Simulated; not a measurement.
# Gd2In2Au9Sn, r2SCAN +U: a self-consistent calculation at fixed positions

Program: an electronic-structure code (development build), plane waves with its own PAW datasets. The cell is a stack of two films. It was generated, and needn't be a real material.

## Input

Lengths are in Å, energies in eV and positions fractional. Keys for the starting density, mixing and convergence are left out.

```yaml
crystal:
  lattice:
    - [4.929355, 0.072346, 0.124215]
    - [2.402024, -4.210602, 0.096699]
    - [0.332465, -0.106908, 13.182543]
  symmetry: { detect: false, time_reversal: true }
  atoms:
    - { symbol: Gd, position: [0.636328, 0.264213, 0.106955] }
    - { symbol: Gd, position: [0.007059, 0.631277, 0.383956] }
    - { symbol: In, position: [0.344333, 0.962583, 0.256621] }
    - { symbol: In, position: [0.68439, 0.27833, 0.536553] }
    - { symbol: Au, position: [0.349288, 0.932841, 0.053375] }
    - { symbol: Au, position: [0.663771, 0.306179, 0.319362] }
    - { symbol: Au, position: [0.984006, 0.621176, 0.173822] }
    - { symbol: Au, position: [0.305746, 0.955116, 0.480779] }
    - { symbol: Au, position: [0.456984, 0.44519, 0.693209] }
    - { symbol: Au, position: [0.090984, 0.107574, 0.683591] }
    - { symbol: Sn, position: [0.776042, 0.771522, 0.687607] }
    - { symbol: Au, position: [0.762344, 0.118528, 0.866175] }
    - { symbol: Au, position: [0.116453, 0.371095, 0.880605] }
    - { symbol: Au, position: [0.437844, 0.768455, 0.875995] }
kpoints:
  mp_grid: { grid: [4, 4, 2], shift: [0.5, 0.5, 0.0] }
magnetization:
  spin_polarized: false
scf:
  occupations: { method: fermi_dirac }
hamiltonian:
  pseudopotentials: { kind: paw }
  xc: r2scan
  hubbard:
    projectors: all-electron-ortho-atomic
    sites: [{ species: Gd, l: f, u_eff: 7.01 }]
basis:
  ecutwfc: 500
```

## Result

- Free energy: -154410.6378 eV per cell, -11029.3313 eV per atom (its zero depends on the PAW datasets)
- Energy extrapolated to zero smearing: -154410.5477 eV per cell
- Valence electrons: 247
- k-points at the start of the run: 16
- Spin: not polarised

Electrons near each atom are the smooth valence density's integral over a sphere (radii in Å: Gd 1.40, In 1.40, Au 1.40, Sn 1.40). The spheres may overlap, only waves up to 11 Å⁻¹ are summed, and the values aren't ionic charges.

| Atom | Electrons |
|---|---|
| Gd 1 | 16.11 |
| Gd 2 | 16.08 |
| In 3 | 11.57 |
| In 4 | 11.87 |
| Au 5 | 18.09 |
| Au 6 | 18.02 |
| Au 7 | 17.98 |
| Au 8 | 17.92 |
| Au 9 | 18.24 |
| Au 10 | 18.05 |
| Sn 11 | 12.33 |
| Au 12 | 17.99 |
| Au 13 | 17.95 |
| Au 14 | 18.08 |

Eigenvalues of the Hubbard occupation matrices (for one spin):

- Gd 1 4f: 0.00 0.00 0.00 0.98 0.98 0.99 0.99
- Gd 2 4f: 0.00 0.00 0.00 0.98 0.99 0.99 0.99

Long-wave Fourier components of the smooth valence density, as its integral over the cell times exp(-iG·r), in electrons:

| h k l | d, Å | Re | Im |
|---|---|---|---|
| 0 0 1 | 13.168 | 7.63 | 12.5 |
| 0 0 2 | 6.584 | -20.1 | 7.44 |
| 0 0 3 | 4.389 | -5.69 | -4.22 |
| 1 0 0 | 4.315 | -13.0 | -3.89 |
| 0 1 0 | 4.245 | 10.6 | -14.3 |
| 1 1 0 | 4.204 | 14.0 | -13.7 |
| 1 0 1 | 4.145 | -3.14 | -5.96 |
| 1 1 1 | 4.067 | 1.09 | 7.92 |
| 0 1 1 | 4.061 | 13.0 | 7.11 |
| 1 0 -1 | 4.058 | -11.7 | 0.59 |
| 0 1 -1 | 4.020 | -5.97 | -4.98 |
| 1 1 -1 | 3.946 | -21.2 | -11.6 |
| 1 0 2 | 3.670 | -9.56 | -7.81 |
| 1 1 2 | 3.630 | 1.31 | -23.0 |

This state isn't known to be the ground state.
